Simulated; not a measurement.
# ReF6Rb2, r2SCAN with spin-orbit coupling: a self-consistent calculation at fixed positions

Program: an electronic-structure code (development build), plane waves with its own PAW datasets. The cell matches entry 2242481 of the Crystallography Open Database, at 1.004 times its volume per atom.

## Input

Lengths are in Å, energies in eV and positions fractional. Keys for the starting density, mixing and convergence are left out.

```yaml
crystal:
  lattice:
    - [2.999975, 5.196105, 0.0]
    - [-2.999975, 5.196105, 0.0]
    - [0.0, 0.0, 4.723486]
  atoms:
    - { symbol: Re, position: [0.0, 0.0, 0.0] }
    - { symbol: F, position: [0.3151, 0.8425, 0.2231] }
    - { symbol: F, position: [0.8424, 0.3151, 0.2231] }
    - { symbol: F, position: [0.8425, 0.8424, 0.2231] }
    - { symbol: F, position: [0.1576, 0.1575, 0.7769] }
    - { symbol: F, position: [0.1575, 0.6849, 0.7769] }
    - { symbol: F, position: [0.6849, 0.1576, 0.7769] }
    - { symbol: Rb, position: [0.3333, 0.3334, 0.2971] }
    - { symbol: Rb, position: [0.6667, 0.6666, 0.7029] }
kpoints:
  mp_grid: { grid: [4, 4, 4], shift: [0.0, 0.0, 0.0] }
magnetization:
  noncollinear: true
  spin_orbit: true
scf:
  occupations: { method: fermi_dirac }
hamiltonian:
  pseudopotentials: { kind: paw_fr }
  xc: r2scan
basis:
  ecutwfc: 500
```

## Result

- Free energy: -22268.8577 eV per cell, -2474.3175 eV per atom (its zero depends on the PAW datasets)
- Energy extrapolated to zero smearing: -22268.7433 eV per cell
- Valence electrons: 75
- k-points at the start of the run: 24
- Spin: spinor wavefunctions, with every site's spin moment under 0.01 μB

Electrons near each atom are the smooth valence density's integral over a sphere (radii in Å: Re 1.40, F 0.96, Rb 1.40). The spheres may overlap, only waves up to 11 Å⁻¹ are summed, and the values aren't ionic charges.

| Atom | Electrons |
|---|---|
| Re 1 | 14.23 |
| F 2 | 6.76 |
| F 3 | 6.76 |
| F 4 | 6.76 |
| F 5 | 6.76 |
| F 6 | 6.76 |
| F 7 | 6.76 |
| Rb 8 | 7.45 |
| Rb 9 | 7.45 |

Long-wave Fourier components of the smooth valence density, as its integral over the cell times exp(-iG·r), in electrons:

| h k l | d, Å | Re | Im |
|---|---|---|---|
| 0 1 0 | 5.196 | 14.2 | 0.00 |
| 1 0 0 | 5.196 | 14.2 | 0.00 |
| 1 1 0 | 5.196 | 14.2 | 0.00 |
| 0 0 1 | 4.723 | 14.0 | 0.00 |
| 0 1 1 | 3.495 | 12.6 | 0.00 |
| 0 1 -1 | 3.495 | 11.5 | 0.00 |
| 1 0 1 | 3.495 | 12.6 | 0.00 |
| 1 0 -1 | 3.495 | 11.5 | 0.00 |
| 1 1 1 | 3.495 | 11.5 | 0.00 |
| 1 1 -1 | 3.495 | 12.6 | 0.00 |
| 1 2 0 | 3.000 | 5.74 | -0.01 |
| 1 -1 0 | 3.000 | 5.74 | -0.01 |
| 2 1 0 | 3.000 | 5.74 | 0.01 |
| 0 2 0 | 2.598 | -11.4 | 0.00 |

A later search on this cell and these settings reached a state 145 meV per atom lower, so the state above isn't the ground state.
